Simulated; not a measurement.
# La4S4B4, r2SCAN with spin-orbit coupling: a self-consistent calculation at fixed positions

Program: an electronic-structure code (development build), plane waves with its own PAW datasets. The cell is a known structure type with other elements put in, at an estimated volume. It was generated, and needn't be a real material.

## Input

Lengths are in Å, energies in eV and positions fractional. Keys for the starting density, mixing and convergence are left out.

```yaml
crystal:
  lattice:
    - [0.0, 5.835058, 0.0]
    - [6.487488, -2.917529, 0.0]
    - [0.0, 0.0, -5.830149]
  atoms:
    - { symbol: La, position: [0.3392, 0.6784, 0.0] }
    - { symbol: La, position: [0.1608, 0.3216, 0.5] }
    - { symbol: La, position: [0.6608, 0.3216, 0.0] }
    - { symbol: La, position: [0.8392, 0.6784, 0.5] }
    - { symbol: S, position: [0.375, 0.0, 0.6253] }
    - { symbol: S, position: [0.125, 0.0, 0.1253] }
    - { symbol: S, position: [0.625, 0.0, 0.3747] }
    - { symbol: S, position: [0.875, 0.0, 0.8747] }
    - { symbol: B, position: [0.4946, 0.5, 0.75] }
    - { symbol: B, position: [0.0054, 0.5, 0.25] }
    - { symbol: B, position: [0.5054, 0.5, 0.25] }
    - { symbol: B, position: [0.9946, 0.5, 0.75] }
kpoints:
  mp_grid: { grid: [4, 3, 3], shift: [0.5, 0.0, 0.5] }
magnetization:
  noncollinear: true
  spin_orbit: true
scf:
  occupations: { method: fermi_dirac, width: 0.0171 }
hamiltonian:
  pseudopotentials: { kind: paw_fr }
  xc: r2scan
basis:
  ecutwfc: 500
```

## Result

- Free energy: -29245.8894 eV per cell, -2437.1574 eV per atom (its zero depends on the PAW datasets)
- Energy extrapolated to zero smearing: -29245.8837 eV per cell
- Valence electrons: 80
- k-points at the start of the run: 12
- Spin: spinor wavefunctions, with every site's spin moment under 0.01 μB

Electrons near each atom are the smooth valence density's integral over a sphere (radii in Å: La 1.40, S 1.32, B 1.15). The spheres may overlap, only waves up to 11 Å⁻¹ are summed, and the values aren't ionic charges.

| Atom | Electrons |
|---|---|
| La 1 | 8.60 |
| La 2 | 8.60 |
| La 3 | 8.60 |
| La 4 | 8.60 |
| S 5 | 5.42 |
| S 6 | 5.42 |
| S 7 | 5.42 |
| S 8 | 5.42 |
| B 9 | 2.83 |
| B 10 | 2.83 |
| B 11 | 2.83 |
| B 12 | 2.83 |

Long-wave Fourier components of the smooth valence density, as its integral over the cell times exp(-iG·r), in electrons:

| h k l | d, Å | Re | Im |
|---|---|---|---|
| 0 1 0 | 6.487 | -5.41 | 0.00 |
| 1 0 1 | 3.930 | -5.22 | 0.00 |
| 1 0 -1 | 3.930 | -5.22 | 0.00 |
| 1 -1 1 | 3.930 | -5.22 | 0.00 |
| 1 -1 -1 | 3.930 | -5.22 | 0.00 |
| 0 2 0 | 3.244 | 6.55 | 0.00 |
| 1 1 1 | 2.985 | 20.8 | 0.00 |
| 1 1 -1 | 2.985 | 20.8 | 0.00 |
| 1 -2 1 | 2.985 | 20.8 | 0.00 |
| 1 -2 -1 | 2.985 | 20.8 | 0.00 |
| 2 -1 0 | 2.917 | 9.97 | 0.00 |
| 0 0 2 | 2.915 | 9.86 | 0.00 |
| 2 0 0 | 2.661 | -1.11 | 0.00 |
| 2 -2 0 | 2.661 | -1.11 | 0.00 |

This state isn't known to be the ground state.
